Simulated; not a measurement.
# NiO3La, PBEsol: a self-consistent calculation at fixed positions

Program: an electronic-structure code (development build), plane waves with its own PAW datasets. The cell is a known structure type with other elements put in, at an estimated volume. It was generated, and needn't be a real material.

## Input

Lengths are in Å, energies in eV and positions fractional. Keys for the starting density, mixing and convergence are left out.

```yaml
crystal:
  lattice:
    - [3.857019, 0.0, 0.0]
    - [0.0, 3.857019, 0.0]
    - [0.0, 0.0, 3.857019]
  atoms:
    - { symbol: Ni, position: [0.5, 0.5, 0.5] }
    - { symbol: O, position: [0.5, 0.5, 0.0] }
    - { symbol: O, position: [0.0, 0.5, 0.5] }
    - { symbol: O, position: [0.5, 0.0, 0.5] }
    - { symbol: La, position: [0.0, 0.0, 0.0] }
kpoints:
  mp_grid: { grid: [5, 5, 5], shift: [0.0, 0.0, 0.0] }
magnetization:
  spin_polarized: false
scf:
  occupations: { method: fermi_dirac, width: 0.0208 }
  lower_state_search: "off"
hamiltonian:
  pseudopotentials: { kind: paw }
  xc: pbesol
basis:
  ecutwfc: 420
```

## Result

- Free energy: -13652.2538 eV per cell, -2730.4508 eV per atom (its zero depends on the PAW datasets)
- Energy extrapolated to zero smearing: -13652.2535 eV per cell
- Valence electrons: 47
- k-points at the start of the run: 10
- Spin: not polarised

Electrons near each atom are the smooth valence density's integral over a sphere (radii in Å: Ni 1.38, O 0.95, La 1.40). The spheres may overlap, only waves up to 11 Å⁻¹ are summed, and the values aren't ionic charges.

| Atom | Electrons |
|---|---|
| Ni 1 | 18.66 |
| O 2 | 5.64 |
| O 3 | 5.64 |
| O 4 | 5.64 |
| La 5 | 8.04 |

Long-wave Fourier components of the smooth valence density, as its integral over the cell times exp(-iG·r), in electrons:

| h k l | d, Å | Re | Im |
|---|---|---|---|
| 0 0 1 | 3.857 | -14.2 | 0.00 |
| 0 1 0 | 3.857 | -14.2 | 0.00 |
| 1 0 0 | 3.857 | -14.2 | 0.00 |
| 0 1 1 | 2.727 | 12.0 | 0.00 |
| 0 1 -1 | 2.727 | 12.0 | 0.00 |
| 1 0 1 | 2.727 | 12.0 | 0.00 |
| 1 0 -1 | 2.727 | 12.0 | 0.00 |
| 1 1 0 | 2.727 | 12.0 | 0.00 |
| 1 -1 0 | 2.727 | 12.0 | 0.00 |
| 1 1 1 | 2.227 | 1.03 | 0.00 |
| 1 1 -1 | 2.227 | 1.03 | 0.00 |
| 1 -1 1 | 2.227 | 1.03 | 0.00 |
| 1 -1 -1 | 2.227 | 1.03 | 0.00 |
| 0 0 2 | 1.929 | 19.8 | 0.00 |

This state isn't known to be the ground state.
